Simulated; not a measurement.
# Pt8, a composed functional: a self-consistent calculation at fixed positions

Program: an electronic-structure code (development build), plane waves with its own PAW datasets. The cell is strained, with displaced atoms. It was generated, and needn't be a real material.

## Input

Lengths are in Å, energies in eV and positions fractional. Keys for the starting density, mixing and convergence are left out.

```yaml
crystal:
  lattice:
    - [1.969611, 3.888593, 5.801236]
    - [3.844364, 0.024387, 0.015361]
    - [1.938889, 3.973608, -1.980181]
  atoms:
    - { symbol: Pt, position: [0.994935, 0.995189, 0.020422] }
    - { symbol: Pt, position: [0.490455, 0.002083, 0.494008] }
    - { symbol: Pt, position: [0.747677, 0.486275, 0.246287] }
    - { symbol: Pt, position: [0.123855, 0.276299, 0.349178] }
    - { symbol: Pt, position: [0.247311, 0.50917, 0.762905] }
    - { symbol: Pt, position: [0.365359, 0.722389, 0.162015] }
    - { symbol: Pt, position: [0.615698, 0.254041, 0.8675] }
    - { symbol: Pt, position: [0.868969, 0.768992, 0.608806] }
kpoints:
  mp_grid: { grid: [3, 5, 4], shift: [0.5, 0.0, 0.5] }
magnetization:
  spin_polarized: false
scf:
  occupations: { method: gaussian, width: 0.0543 }
  lower_state_search: "off"
hamiltonian:
  pseudopotentials: { kind: paw }
  xc: { exchange: b88, correlation: lyp }
basis:
  ecutwfc: 420
```

## Result

- Free energy: -100390.3085 eV per cell, -12548.7886 eV per atom (its zero depends on the PAW datasets)
- Energy extrapolated to zero smearing: -100390.2969 eV per cell
- Valence electrons: 144
- k-points at the start of the run: 30
- Spin: not polarised

Electrons near each atom are the smooth valence density's integral over a sphere (radii in Å: Pt 1.40). The spheres may overlap, only waves up to 11 Å⁻¹ are summed, and the values aren't ionic charges.

| Atom | Electrons |
|---|---|
| Pt 1 | 17.23 |
| Pt 2 | 17.22 |
| Pt 3 | 17.21 |
| Pt 4 | 17.29 |
| Pt 5 | 17.20 |
| Pt 6 | 17.27 |
| Pt 7 | 17.14 |
| Pt 8 | 17.16 |

Long-wave Fourier components of the smooth valence density, as its integral over the cell times exp(-iG·r), in electrons:

| h k l | d, Å | Re | Im |
|---|---|---|---|
| 1 0 0 | 6.916 | -0.24 | -1.30 |
| 0 0 1 | 4.398 | -0.90 | -6.43 |
| 1 0 1 | 3.939 | 0.43 | -3.54 |
| 1 0 -1 | 3.518 | 4.43 | 1.55 |
| 1 1 1 | 3.472 | -0.65 | 0.16 |
| 2 0 0 | 3.458 | -0.90 | 1.43 |
| 0 1 0 | 3.438 | -2.90 | -0.24 |
| 1 1 0 | 3.376 | 2.62 | 4.81 |
| 0 1 1 | 3.371 | -2.47 | -1.58 |
| 2 0 1 | 2.899 | 1.20 | -4.54 |
| 2 1 1 | 2.890 | 3.62 | -2.73 |
| 1 -1 0 | 2.848 | -0.28 | 1.82 |
| 2 1 0 | 2.745 | 0.42 | 1.04 |
| 1 -1 -1 | 2.723 | -0.16 | 0.03 |

This state isn't known to be the ground state.
